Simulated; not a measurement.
# N2Ti2Fe2, a composed functional: a self-consistent calculation at fixed positions

Program: an electronic-structure code (development build), plane waves with its own PAW datasets. The cell is a known structure type with other elements put in, at an estimated volume. It was generated, and needn't be a real material.

## Input

Lengths are in Å, energies in eV and positions fractional. Keys for the starting density, mixing and convergence are left out.

```yaml
crystal:
  lattice:
    - [3.016139, 0.0, 0.0]
    - [0.0, 3.016139, 0.0]
    - [0.0, 0.0, 7.34023]
  atoms:
    - { symbol: "N", position: [0.0, 0.5, 0.35] }
    - { symbol: "N", position: [0.5, 0.0, 0.65] }
    - { symbol: Ti, position: [0.0, 0.5, 0.669], spin: 1.0 }
    - { symbol: Ti, position: [0.5, 0.0, 0.331], spin: 1.0 }
    - { symbol: Fe, position: [0.0, 0.5, 0.088], spin: 4.0 }
    - { symbol: Fe, position: [0.5, 0.0, 0.912], spin: 4.0 }
kpoints:
  mp_grid: { grid: [6, 6, 3], shift: [0, 0, 0] }
magnetization:
  spin_polarized: true
scf:
  occupations: { method: fermi_dirac }
hamiltonian:
  pseudopotentials: { kind: paw }
  xc: { exchange: pbe, correlation: pbe, exx: { coeff: 0.289 } }
basis:
  ecutwfc: 420
```

## Result

- Free energy: -14730.8314 eV per cell, -2455.1386 eV per atom (its zero depends on the PAW datasets)
- Energy extrapolated to zero smearing: -14730.8279 eV per cell
- Valence electrons: 66
- k-points at the start of the run: 20
- Spin: collinear
- Total spin moment of the cell: about 5.0 μB

Electrons near each atom are the smooth valence density's integral over a sphere (radii in Å: N 1.02, Ti 1.40, Fe 1.40). The spheres may overlap, only waves up to 11 Å⁻¹ are summed, and the values aren't ionic charges. The spin moments are the program's own, from other spheres that don't overlap.

| Atom | Electrons | Spin moment, μB |
|---|---|---|
| N 1 | 5.05 | 0.03 |
| N 2 | 5.05 | 0.03 |
| Ti 3 | 11.18 | -0.34 |
| Ti 4 | 11.18 | -0.34 |
| Fe 5 | 15.99 | 2.97 |
| Fe 6 | 15.99 | 2.97 |

Long-wave Fourier components of the smooth valence density, as its integral over the cell times exp(-iG·r), in electrons:

| h k l | d, Å | Re | Im |
|---|---|---|---|
| 0 0 1 | 7.340 | 9.51 | 0.00 |
| 0 0 2 | 3.670 | 0.25 | 0.00 |
| 0 1 1 | 2.790 | 0.00 | 4.76 |
| 0 1 -1 | 2.790 | 0.00 | -4.76 |
| 1 0 1 | 2.790 | 0.00 | -4.76 |
| 1 0 -1 | 2.790 | 0.00 | 4.76 |
| 0 0 3 | 2.447 | 15.6 | 0.00 |
| 0 1 2 | 2.330 | 0.00 | 21.7 |
| 0 1 -2 | 2.330 | 0.00 | -21.7 |
| 1 0 2 | 2.330 | 0.00 | -21.7 |
| 1 0 -2 | 2.330 | 0.00 | 21.7 |
| 1 1 0 | 2.133 | -32.6 | 0.00 |
| 1 -1 0 | 2.133 | -32.6 | 0.00 |
| 1 1 1 | 2.048 | -7.18 | 0.00 |

This state isn't known to be the ground state.
